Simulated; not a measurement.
# RbLuH2, a composed functional: a self-consistent calculation at fixed positions

Program: an electronic-structure code (development build), plane waves with its own PAW datasets. The cell is a known structure type with other elements put in, then strained and with its atoms displaced. It was generated, and needn't be a real material.

## Input

Lengths are in Å, energies in eV and positions fractional. Keys for the starting density, mixing and convergence are left out.

```yaml
crystal:
  lattice:
    - [3.36121, 0.033986, -0.003522]
    - [-1.651172, 2.872016, -0.044144]
    - [-0.026235, -2.02552, 6.162869]
  atoms:
    - { symbol: Rb, position: [0.994901, 0.977286, 0.001125] }
    - { symbol: Lu, position: [0.48824, 0.043936, 0.493877] }
    - { symbol: H, position: [0.232091, 0.410256, 0.648024] }
    - { symbol: H, position: [0.803498, 0.586679, 0.334676] }
kpoints:
  mp_grid: { grid: [6, 7, 3], shift: [0.5, 0.5, 0.0] }
magnetization:
  spin_polarized: false
scf:
  occupations: { method: fermi_dirac }
  lower_state_search: "off"
hamiltonian:
  pseudopotentials: { kind: paw }
  xc: { exchange: { pbe: 0.14, rpbe: 0.86 }, correlation: lda }
basis:
  ecutwfc: 420
```

## Result

- Free energy: -18173.1142 eV per cell, -4543.2786 eV per atom (its zero depends on the PAW datasets)
- Energy extrapolated to zero smearing: -18173.0730 eV per cell
- Valence electrons: 36
- k-points at the start of the run: 63
- Spin: not polarised

Electrons near each atom are the smooth valence density's integral over a sphere (radii in Å: Rb 1.40, Lu 1.40, H 0.66). The spheres may overlap, only waves up to 11 Å⁻¹ are summed, and the values aren't ionic charges.

| Atom | Electrons |
|---|---|
| Rb 1 | 7.61 |
| Lu 2 | 23.11 |
| H 3 | 0.74 |
| H 4 | 0.73 |

Long-wave Fourier components of the smooth valence density, as its integral over the cell times exp(-iG·r), in electrons:

| h k l | d, Å | Re | Im |
|---|---|---|---|
| 0 0 1 | 6.130 | -16.4 | -0.97 |
| 0 0 2 | 3.065 | 21.0 | 1.22 |
| 1 0 0 | 2.886 | -12.4 | -1.15 |
| 0 1 -1 | 2.867 | -12.0 | 5.74 |
| 1 -1 0 | 2.838 | -11.2 | -6.15 |
| 1 0 -1 | 2.807 | 18.9 | 0.98 |
| 1 -1 1 | 2.759 | 17.4 | 5.86 |
| 0 1 0 | 2.730 | 18.0 | -3.93 |
| 0 1 -2 | 2.481 | 18.4 | -4.87 |
| 1 0 1 | 2.452 | 18.9 | 1.70 |
| 1 -1 -1 | 2.424 | 18.0 | 4.07 |
| 1 0 -2 | 2.312 | -10.7 | -0.06 |
| 1 -1 2 | 2.284 | -9.48 | -6.29 |
| 0 1 1 | 2.237 | -10.1 | 3.74 |

This state isn't known to be the ground state.
